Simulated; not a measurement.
# CsBe2As2, PBE: a self-consistent calculation at fixed positions

Program: an electronic-structure code (development build), plane waves with its own PAW datasets. The cell is a known structure type with other elements put in, then strained and with its atoms displaced. It was generated, and needn't be a real material.

## Input

Lengths are in Å, energies in eV and positions fractional. Keys for the starting density, mixing and convergence are left out.

```yaml
crystal:
  lattice:
    - [0.011177, 3.967635, -0.024047]
    - [4.072349, 0.011177, 0.013121]
    - [2.019006, 2.031112, -6.990958]
  atoms:
    - { symbol: Cs, position: [0.9761, 0.993218, 0.017673] }
    - { symbol: Be, position: [0.777071, 0.261488, 0.487199] }
    - { symbol: Be, position: [0.218139, 0.764849, 0.538229] }
    - { symbol: As, position: [0.332351, 0.313085, 0.307154] }
    - { symbol: As, position: [0.659831, 0.67752, 0.679723] }
kpoints:
  mp_grid: { grid: [5, 5, 3], shift: [0.5, 0.5, 0.5] }
magnetization:
  spin_polarized: false
scf:
  occupations: { method: fermi_dirac }
  lower_state_search: "off"
hamiltonian:
  pseudopotentials: { kind: paw }
  xc: pbe
basis:
  ecutwfc: 420
```

## Result

- Free energy: -15569.3883 eV per cell, -3113.8777 eV per atom (its zero depends on the PAW datasets)
- Energy extrapolated to zero smearing: -15569.3430 eV per cell
- Valence electrons: 43
- k-points at the start of the run: 38
- Spin: not polarised

Electrons near each atom are the smooth valence density's integral over a sphere (radii in Å: Cs 1.40, Be 1.31, As 1.40). The spheres may overlap, only waves up to 11 Å⁻¹ are summed, and the values aren't ionic charges.

| Atom | Electrons |
|---|---|
| Cs 1 | 6.72 |
| Be 2 | 1.80 |
| Be 3 | 1.87 |
| As 4 | 14.09 |
| As 5 | 14.19 |

Long-wave Fourier components of the smooth valence density, as its integral over the cell times exp(-iG·r), in electrons:

| h k l | d, Å | Re | Im |
|---|---|---|---|
| 0 0 1 | 6.985 | -6.78 | -1.00 |
| 0 1 0 | 3.916 | -5.14 | -0.09 |
| 0 1 1 | 3.903 | -11.7 | -1.38 |
| 1 0 1 | 3.829 | -9.25 | -0.74 |
| 1 0 0 | 3.804 | -7.25 | 0.39 |
| 0 0 2 | 3.493 | -10.2 | -2.33 |
| 0 1 -1 | 3.075 | 23.8 | 0.24 |
| 0 1 2 | 3.056 | 22.5 | 1.52 |
| 1 0 2 | 3.038 | 22.6 | 1.92 |
| 1 0 -1 | 3.002 | 22.4 | 0.40 |
| 1 1 1 | 2.850 | 20.8 | 2.19 |
| 1 -1 0 | 2.834 | 21.0 | 0.10 |
| 1 1 2 | 2.642 | -0.68 | -0.71 |
| 1 -1 1 | 2.638 | -6.19 | -0.30 |

This state isn't known to be the ground state.
